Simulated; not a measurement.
# ScPt, r2SCAN: a self-consistent calculation at fixed positions

Program: an electronic-structure code (development build), plane waves with its own PAW datasets. The cell is a slab in vacuum. It was generated, and needn't be a real material.

## Input

Lengths are in Å, energies in eV and positions fractional. Keys for the starting density, mixing and convergence are left out.

```yaml
crystal:
  lattice:
    - [3.063843, 0.0, 0.0]
    - [-0.087235, 3.244218, 0.0]
    - [0.0, 0.0, 18.64078912]
  atoms:
    - { symbol: Sc, position: [0.541338, 0.515678, 0.45598928] }
    - { symbol: Pt, position: [0.056222, 0.016638, 0.54401072] }
kpoints:
  mp_grid: { grid: [6, 6, 1], shift: [0.5, 0.5, 0.0] }
magnetization:
  spin_polarized: false
scf:
  occupations: { method: gaussian, width: 0.235 }
  lower_state_search: "off"
hamiltonian:
  pseudopotentials: { kind: paw }
  xc: r2scan
efield:
  axis: 3
  dipole_correction: true
  amplitude: -0.066
basis:
  ecutwfc: 500
```

## Result

- Free energy: -14677.3543 eV per cell, -7338.6771 eV per atom (its zero depends on the PAW datasets)
- Energy extrapolated to zero smearing: -14677.3309 eV per cell
- Valence electrons: 29
- k-points at the start of the run: 18
- Spin: not polarised

Electrons near each atom are the smooth valence density's integral over a sphere (radii in Å: Sc 1.40, Pt 1.40). The spheres may overlap, only waves up to 11 Å⁻¹ are summed, and the values aren't ionic charges.

| Atom | Electrons |
|---|---|
| Sc 1 | 9.48 |
| Pt 2 | 16.88 |

Long-wave Fourier components of the smooth valence density, as its integral over the cell times exp(-iG·r), in electrons:

| h k l | d, Å | Re | Im |
|---|---|---|---|
| 0 0 1 | 18.641 | -27.4 | 1.92 |
| 0 0 2 | 9.320 | 23.2 | -3.64 |
| 0 0 3 | 6.214 | -17.1 | 4.92 |
| 0 0 4 | 4.660 | 10.5 | -5.54 |
| 0 0 5 | 3.728 | -4.15 | 5.44 |
| 0 1 0 | 3.244 | 5.04 | -0.57 |
| 0 1 1 | 3.196 | -4.28 | 5.33 |
| 0 1 -1 | 3.196 | -5.27 | -4.25 |
| 0 0 6 | 3.107 | -1.20 | -4.75 |
| 0 1 2 | 3.064 | 3.12 | -9.39 |
| 0 1 -2 | 3.064 | 4.96 | 8.48 |
| 1 0 0 | 3.063 | 4.31 | -2.22 |
| 1 0 1 | 3.022 | -2.65 | 6.44 |
| 1 0 -1 | 3.022 | -5.52 | -2.22 |

This state isn't known to be the ground state.
